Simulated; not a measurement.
# Co2F4, CAM-B3LYP: a self-consistent calculation at fixed positions

Program: an electronic-structure code (development build), plane waves with its own PAW datasets. The cell is a known structure type with other elements put in, at an estimated volume. It was generated, and needn't be a real material.

## Input

Lengths are in Å, energies in eV and positions fractional. Keys for the starting density, mixing and convergence are left out.

```yaml
crystal:
  lattice:
    - [4.483429, 0.0, 0.0]
    - [0.0, 4.483429, 0.0]
    - [0.0, 0.0, 2.986348]
  atoms:
    - { symbol: Co, position: [0.0, 0.0, 0.0], spin: 3.0 }
    - { symbol: Co, position: [0.5, 0.5, 0.5], spin: 3.0 }
    - { symbol: F, position: [0.3024, 0.3024, 0.0] }
    - { symbol: F, position: [0.1976, 0.8024, 0.5] }
    - { symbol: F, position: [0.6976, 0.6976, 0.0] }
    - { symbol: F, position: [0.8024, 0.1976, 0.5] }
kpoints:
  mp_grid: { grid: [4, 4, 6], shift: [0, 0, 0] }
magnetization:
  spin_polarized: true
scf:
  occupations: { method: cold, width: 0.1182 }
hamiltonian:
  pseudopotentials: { kind: paw }
  xc: cam_b3lyp
basis:
  ecutwfc: 420
```

## Result

- Free energy: -13510.7989 eV per cell, -2251.7998 eV per atom (its zero depends on the PAW datasets)
- Energy extrapolated to zero smearing: -13510.7989 eV per cell
- Valence electrons: 62
- k-points at the start of the run: 24
- Spin: collinear
- Total spin moment of the cell: about 6.0 μB

Electrons near each atom are the smooth valence density's integral over a sphere (radii in Å: Co 1.39, F 0.96). The spheres may overlap, only waves up to 11 Å⁻¹ are summed, and the values aren't ionic charges. The spin moments are the program's own, from other spheres that don't overlap.

| Atom | Electrons | Spin moment, μB |
|---|---|---|
| Co 1 | 17.16 | 2.59 |
| Co 2 | 17.16 | 2.59 |
| F 3 | 6.84 | 0.11 |
| F 4 | 6.84 | 0.11 |
| F 5 | 6.84 | 0.11 |
| F 6 | 6.84 | 0.11 |

Long-wave Fourier components of the smooth valence density, as its integral over the cell times exp(-iG·r), in electrons:

| h k l | d, Å | Re | Im |
|---|---|---|---|
| 1 1 0 | 3.170 | 27.9 | 0.00 |
| 1 -1 0 | 3.170 | 27.9 | 0.00 |
| 0 1 1 | 2.486 | 16.1 | 0.00 |
| 0 1 -1 | 2.486 | 16.1 | 0.00 |
| 1 0 1 | 2.486 | 16.1 | 0.00 |
| 1 0 -1 | 2.486 | 16.1 | 0.00 |
| 0 2 0 | 2.242 | 6.89 | 0.00 |
| 2 0 0 | 2.242 | 6.89 | 0.00 |
| 1 1 1 | 2.174 | -15.6 | 0.00 |
| 1 1 -1 | 2.174 | -15.6 | 0.00 |
| 1 -1 1 | 2.174 | 15.6 | 0.00 |
| 1 -1 -1 | 2.174 | 15.6 | 0.00 |
| 1 2 0 | 2.005 | 9.36 | 0.00 |
| 1 -2 0 | 2.005 | -9.36 | 0.00 |

This state isn't known to be the ground state. A hybrid can settle in a wrong state on a partly filled d or f shell, so these values are doubtful.
